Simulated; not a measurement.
# SnCs2Cl6, PBE: a self-consistent calculation at fixed positions

Program: an electronic-structure code (development build), plane waves with its own PAW datasets. The cell matches entry 1010176 of the Crystallography Open Database, at 0.989 times its volume per atom.

## Input

Lengths are in Å, energies in eV and positions fractional. Keys for the starting density, mixing and convergence are left out.

```yaml
crystal:
  lattice:
    - [0.0, 5.154252, 5.154252]
    - [5.154252, 0.0, 5.154252]
    - [5.154252, 5.154252, 0.0]
  atoms:
    - { symbol: Sn, position: [0.0, 0.0, 0.0] }
    - { symbol: Cs, position: [0.25, 0.25, 0.25] }
    - { symbol: Cs, position: [0.75, 0.75, 0.75] }
    - { symbol: Cl, position: [0.765, 0.235, 0.235] }
    - { symbol: Cl, position: [0.235, 0.765, 0.235] }
    - { symbol: Cl, position: [0.235, 0.765, 0.765] }
    - { symbol: Cl, position: [0.765, 0.235, 0.765] }
    - { symbol: Cl, position: [0.235, 0.235, 0.765] }
    - { symbol: Cl, position: [0.765, 0.765, 0.235] }
kpoints:
  mp_grid: { grid: [3, 3, 3], shift: [0.0, 0.0, 0.0] }
magnetization:
  spin_polarized: false
scf:
  occupations: { method: fermi_dirac }
  lower_state_search: "off"
hamiltonian:
  pseudopotentials: { kind: paw }
  xc: pbe
basis:
  ecutwfc: 420
```

## Result

- Free energy: -23856.3020 eV per cell, -2650.7002 eV per atom (its zero depends on the PAW datasets)
- Energy extrapolated to zero smearing: -23856.3020 eV per cell
- Valence electrons: 74
- k-points at the start of the run: 4
- Spin: not polarised

Electrons near each atom are the smooth valence density's integral over a sphere (radii in Å: Sn 1.40, Cs 1.40, Cl 1.28). The spheres may overlap, only waves up to 11 Å⁻¹ are summed, and the values aren't ionic charges.

| Atom | Electrons |
|---|---|
| Sn 1 | 12.36 |
| Cs 2 | 6.69 |
| Cs 3 | 6.69 |
| Cl 4 | 6.24 |
| Cl 5 | 6.24 |
| Cl 6 | 6.24 |
| Cl 7 | 6.24 |
| Cl 8 | 6.24 |
| Cl 9 | 6.24 |

Long-wave Fourier components of the smooth valence density, as its integral over the cell times exp(-iG·r), in electrons:

| h k l | d, Å | Re | Im |
|---|---|---|---|
| 0 0 1 | 5.952 | 15.0 | 0.00 |
| 0 1 0 | 5.952 | 15.0 | 0.00 |
| 1 0 0 | 5.952 | 15.0 | 0.00 |
| 1 1 1 | 5.952 | 15.0 | 0.00 |
| 0 1 1 | 5.154 | 10.6 | 0.00 |
| 1 0 1 | 5.154 | 10.6 | 0.00 |
| 1 1 0 | 5.154 | 10.6 | 0.00 |
| 0 1 -1 | 3.645 | 8.95 | 0.00 |
| 1 0 -1 | 3.645 | 8.95 | 0.00 |
| 1 1 2 | 3.645 | 8.95 | 0.00 |
| 1 2 1 | 3.645 | 8.95 | 0.00 |
| 1 -1 0 | 3.645 | 8.95 | 0.00 |
| 2 1 1 | 3.645 | 8.95 | 0.00 |
| 0 1 2 | 3.108 | 7.56 | 0.00 |

This state isn't known to be the ground state.
